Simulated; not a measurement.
# Rh4Ba2, r2SCAN: a self-consistent calculation at fixed positions

Program: an electronic-structure code (development build), plane waves with its own PAW datasets. The cell is a known structure type with other elements put in, at an estimated volume. It was generated, and needn't be a real material.

## Input

Lengths are in Å, energies in eV and positions fractional. Keys for the starting density, mixing and convergence are left out.

```yaml
crystal:
  lattice:
    - [0.0, 3.946848, 3.946848]
    - [3.946848, 0.0, 3.946848]
    - [3.946848, 3.946848, 0.0]
  atoms:
    - { symbol: Rh, position: [0.625, 0.625, 0.625] }
    - { symbol: Rh, position: [0.125, 0.625, 0.625] }
    - { symbol: Rh, position: [0.625, 0.625, 0.125] }
    - { symbol: Rh, position: [0.625, 0.125, 0.625] }
    - { symbol: Ba, position: [0.0, 0.0, 0.0] }
    - { symbol: Ba, position: [0.25, 0.25, 0.25] }
kpoints:
  mp_grid: { grid: [4, 4, 4], shift: [0.0, 0.0, 0.0] }
magnetization:
  spin_polarized: false
scf:
  occupations: { method: cold, width: 0.0278 }
  lower_state_search: "off"
hamiltonian:
  pseudopotentials: { kind: paw }
  xc: r2scan
basis:
  ecutwfc: 500
```

## Result

- Free energy: -37590.8387 eV per cell, -6265.1398 eV per atom (its zero depends on the PAW datasets)
- Energy extrapolated to zero smearing: -37590.8379 eV per cell
- Valence electrons: 88
- k-points at the start of the run: 8
- Spin: not polarised

Electrons near each atom are the smooth valence density's integral over a sphere (radii in Å: Rh 1.40, Ba 1.40). The spheres may overlap, only waves up to 11 Å⁻¹ are summed, and the values aren't ionic charges.

| Atom | Electrons |
|---|---|
| Rh 1 | 16.22 |
| Rh 2 | 16.22 |
| Rh 3 | 16.22 |
| Rh 4 | 16.22 |
| Ba 5 | 7.51 |
| Ba 6 | 7.51 |

Long-wave Fourier components of the smooth valence density, as its integral over the cell times exp(-iG·r), in electrons:

| h k l | d, Å | Re | Im |
|---|---|---|---|
| 0 0 1 | 4.557 | -13.5 | 13.5 |
| 0 1 0 | 4.557 | -13.5 | 13.5 |
| 1 0 0 | 4.557 | -13.5 | 13.5 |
| 1 1 1 | 4.557 | -13.5 | -13.5 |
| 0 1 -1 | 2.791 | 5.69 | 0.00 |
| 1 0 -1 | 2.791 | 5.69 | 0.00 |
| 1 1 2 | 2.791 | 5.69 | 0.00 |
| 1 2 1 | 2.791 | 5.69 | 0.00 |
| 1 -1 0 | 2.791 | 5.69 | 0.00 |
| 2 1 1 | 2.791 | 5.69 | 0.00 |
| 0 1 2 | 2.380 | 14.0 | 14.0 |
| 0 2 1 | 2.380 | 14.0 | 14.0 |
| 1 0 2 | 2.380 | 14.0 | 14.0 |
| 1 1 -1 | 2.380 | 14.0 | -14.0 |

This state isn't known to be the ground state.
